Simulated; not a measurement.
# S2Na, a composed functional: a self-consistent calculation at fixed positions

Program: an electronic-structure code (development build), plane waves with its own PAW datasets. The cell is a crystal's, with a point defect. It was generated, and needn't be a real material.

## Input

Lengths are in Å, energies in eV and positions fractional. Keys for the starting density, mixing and convergence are left out.

```yaml
crystal:
  lattice:
    - [1.98388, 3.476324, 0.004369]
    - [-2.069071, 3.525509, -0.03175]
    - [0.088794, -2.360375, 6.558477]
  atoms:
    - { symbol: S, position: [0.181763, 0.237593, 0.746108] }
    - { symbol: S, position: [0.742613, 0.765461, 0.222741] }
    - { symbol: Na, position: [0.490232, 0.474147, 0.509219] }
kpoints:
  mp_grid: { grid: [5, 5, 3], shift: [0.5, 0.5, 0.5] }
magnetization:
  spin_polarized: false
scf:
  occupations: { method: fermi_dirac }
  lower_state_search: "off"
hamiltonian:
  pseudopotentials: { kind: paw }
  xc:
    exchange: { pbe: { weight: 1.0, kappa: 0.778, mu: 0.1486 } }
    correlation: lda
basis:
  ecutwfc: 420
```

## Result

- Free energy: -3295.7797 eV per cell, -1098.5932 eV per atom (its zero depends on the PAW datasets)
- Energy extrapolated to zero smearing: -3295.6374 eV per cell
- Valence electrons: 21
- k-points at the start of the run: 38
- Spin: not polarised

Electrons near each atom are the smooth valence density's integral over a sphere (radii in Å: S 1.32, Na 1.40). The spheres may overlap, only waves up to 11 Å⁻¹ are summed, and the values aren't ionic charges.

| Atom | Electrons |
|---|---|
| S 1 | 4.89 |
| S 2 | 4.83 |
| Na 3 | 8.29 |

Long-wave Fourier components of the smooth valence density, as its integral over the cell times exp(-iG·r), in electrons:

| h k l | d, Å | Re | Im |
|---|---|---|---|
| 0 0 1 | 6.548 | -7.38 | 0.57 |
| 0 1 0 | 3.476 | -6.32 | -1.18 |
| 1 1 -1 | 3.450 | -8.87 | -2.22 |
| 1 0 0 | 3.424 | -5.77 | -0.14 |
| 0 1 -1 | 3.355 | 0.86 | 2.16 |
| 1 1 0 | 3.289 | 1.23 | 0.25 |
| 0 0 2 | 3.274 | 1.14 | -1.93 |
| 1 0 -1 | 3.260 | 1.27 | 0.03 |
| 1 1 -2 | 2.861 | 10.4 | 2.32 |
| 1 0 1 | 2.850 | 10.8 | 1.52 |
| 0 1 1 | 2.848 | 11.0 | 1.08 |
| 0 1 -2 | 2.658 | -6.87 | -1.57 |
| 1 1 1 | 2.604 | -5.36 | -0.77 |
| 1 0 -2 | 2.586 | -7.28 | -1.13 |

This state isn't known to be the ground state.
